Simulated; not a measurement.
# Y2Sb2Ni2, PBEsol +U: a self-consistent calculation at fixed positions

Program: an electronic-structure code (development build), plane waves with its own PAW datasets. The cell is strained, with displaced atoms. It was generated, and needn't be a real material.

## Input

Lengths are in Å, energies in eV and positions fractional. Keys for the starting density, mixing and convergence are left out.

```yaml
crystal:
  lattice:
    - [-3.01091, -0.050077, 2.951377]
    - [3.264278, 0.083968, 3.204745]
    - [0.134044, 6.254694, 0.033891]
  atoms:
    - { symbol: "Y", position: [0.999671, 0.026919, 0.487379] }
    - { symbol: "Y", position: [0.532729, 0.504439, 0.002481] }
    - { symbol: Sb, position: [0.998416, 0.015431, 0.982334] }
    - { symbol: Sb, position: [0.512485, 0.467076, 0.514106] }
    - { symbol: Ni, position: [0.975966, 0.510801, 0.245548], spin: 2, spin_axis: [-0.09996, 0.99419, 0.04003] }
    - { symbol: Ni, position: [0.489091, 0.008445, 0.751456], spin: 2, spin_axis: [-0.12649, -0.68907, 0.71357] }
kpoints:
  mp_grid: { grid: [4, 4, 3], shift: [0.0, 0.0, 0.5] }
magnetization:
  noncollinear: true
  spin_orbit: false
scf:
  occupations: { method: fermi_dirac }
hamiltonian:
  pseudopotentials: { kind: paw }
  xc: pbesol
  hubbard:
    projectors: all-electron-ortho-atomic
    sites: [{ species: Ni, l: d, u_eff: 5.43 }]
basis:
  ecutwfc: 420
```

## Result

- Free energy: -32016.3908 eV per cell, -5336.0651 eV per atom (its zero depends on the PAW datasets)
- Energy extrapolated to zero smearing: -32016.3802 eV per cell
- Valence electrons: 88
- k-points at the start of the run: 48
- Spin: spinor wavefunctions, with every site's spin moment under 0.01 μB

Electrons near each atom are the smooth valence density's integral over a sphere (radii in Å: Y 1.40, Sb 1.40, Ni 1.38). The spheres may overlap, only waves up to 11 Å⁻¹ are summed, and the values aren't ionic charges.

| Atom | Electrons |
|---|---|
| Y 1 | 9.08 |
| Y 2 | 9.09 |
| Sb 3 | 13.34 |
| Sb 4 | 13.36 |
| Ni 5 | 17.99 |
| Ni 6 | 18.07 |

Eigenvalues of the Hubbard occupation matrices (spin and orbital together):

- Ni 5 3d: 0.91 0.91 0.91 0.91 0.91 0.91 0.92 0.92 0.92 0.92
- Ni 6 3d: 0.90 0.90 0.91 0.91 0.91 0.91 0.92 0.92 0.93 0.93

Long-wave Fourier components of the smooth valence density, as the integral over the cell of the density times exp(-iG·r), in electrons:

| h k l | d, Å | Re | Im |
|---|---|---|---|
| 0 0 1 | 6.250 | 0.62 | 1.75 |
| 0 1 0 | 4.571 | 0.09 | -4.37 |
| 1 0 0 | 4.215 | 0.05 | 3.78 |
| 0 1 1 | 3.756 | 9.28 | 32.4 |
| 0 1 -1 | 3.626 | 5.19 | -27.2 |
| 1 0 -1 | 3.532 | 4.75 | 30.1 |
| 1 0 1 | 3.458 | 11.1 | -28.6 |
| 1 -1 0 | 3.128 | 1.25 | -6.40 |
| 0 0 2 | 3.125 | 0.98 | 0.54 |
| 1 1 0 | 3.070 | 0.83 | -3.16 |
| 1 -1 -1 | 2.845 | 0.92 | 0.50 |
| 1 1 1 | 2.765 | -1.54 | -0.97 |
| 1 -1 1 | 2.751 | -1.30 | 2.39 |
| 1 1 -1 | 2.747 | 0.50 | -3.24 |

This state isn't known to be the ground state.
